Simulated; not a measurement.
# RuN2C2S2, revPBE +U: a self-consistent calculation at fixed positions

Program: an electronic-structure code (development build), plane waves with its own PAW datasets. The cell is a known structure type with other elements put in, at an estimated volume. It was generated, and needn't be a real material.

## Input

Lengths are in Å, energies in eV and positions fractional. Keys for the starting density, mixing and convergence are left out.

```yaml
crystal:
  lattice:
    - [0.0, 3.800417, 0.0]
    - [5.437145, -1.900208, 0.0]
    - [1.780673, 0.0, -6.034597]
  atoms:
    - { symbol: Ru, position: [0.0, 0.0, 0.0] }
    - { symbol: "N", position: [0.86201, 0.72402, 0.82944] }
    - { symbol: "N", position: [0.13799, 0.27598, 0.17056] }
    - { symbol: C, position: [0.7618, 0.5236, 0.7829] }
    - { symbol: C, position: [0.2382, 0.4764, 0.2171] }
    - { symbol: S, position: [0.6218, 0.2436, 0.739] }
    - { symbol: S, position: [0.3782, 0.7564, 0.261] }
kpoints:
  mp_grid: { grid: [5, 4, 3], shift: [0.5, 0.5, 0.0] }
magnetization:
  spin_polarized: true
scf:
  occupations: { method: fermi_dirac }
hamiltonian:
  pseudopotentials: { kind: paw }
  xc: revpbe
  hubbard:
    projectors: all-electron-ortho-atomic
    sites:
      - { species: Ru, l: d, u_eff: 2.76 }
      - { species: S, l: p, u_eff: 0.0 }
    v: [{ species: [Ru, S], l: [d, p], v: 0.96, r_cut: 3.136 }]
basis:
  ecutwfc: 420
```

## Result

- Free energy: -8963.9550 eV per cell, -1280.5650 eV per atom (its zero depends on the PAW datasets)
- Energy extrapolated to zero smearing: -8963.9550 eV per cell
- Valence electrons: 46
- k-points at the start of the run: 30
- Spin: collinear, with every site's spin moment under 0.01 μB

Electrons near each atom are the smooth valence density's integral over a sphere (radii in Å: Ru 1.40, N 1.02, C 1.06, S 1.32). The spheres may overlap, only waves up to 11 Å⁻¹ are summed, and the values aren't ionic charges.

| Atom | Electrons |
|---|---|
| Ru 1 | 15.03 |
| N 2 | 5.26 |
| N 3 | 5.26 |
| C 4 | 4.76 |
| C 5 | 4.76 |
| S 6 | 5.69 |
| S 7 | 5.69 |

Long-wave Fourier components of the smooth valence density, as its integral over the cell times exp(-iG·r), in electrons:

| h k l | d, Å | Re | Im |
|---|---|---|---|
| 0 0 1 | 6.035 | 19.0 | 0.00 |
| 0 1 0 | 5.215 | 5.87 | 0.00 |
| 0 1 1 | 4.650 | 10.9 | 0.00 |
| 1 0 0 | 3.571 | 11.6 | 0.00 |
| 1 -1 0 | 3.571 | 11.6 | 0.00 |
| 0 1 -1 | 3.487 | 10.0 | 0.00 |
| 1 0 1 | 3.212 | -0.56 | 0.00 |
| 1 -1 -1 | 3.212 | -0.56 | 0.00 |
| 0 0 2 | 3.017 | -3.03 | 0.00 |
| 0 1 2 | 3.006 | 7.58 | 0.00 |
| 1 0 -1 | 2.950 | 23.9 | 0.00 |
| 1 -1 1 | 2.950 | 23.9 | 0.00 |
| 0 2 1 | 2.686 | 10.3 | 0.00 |
| 0 2 0 | 2.607 | 2.29 | 0.00 |

This state isn't known to be the ground state.
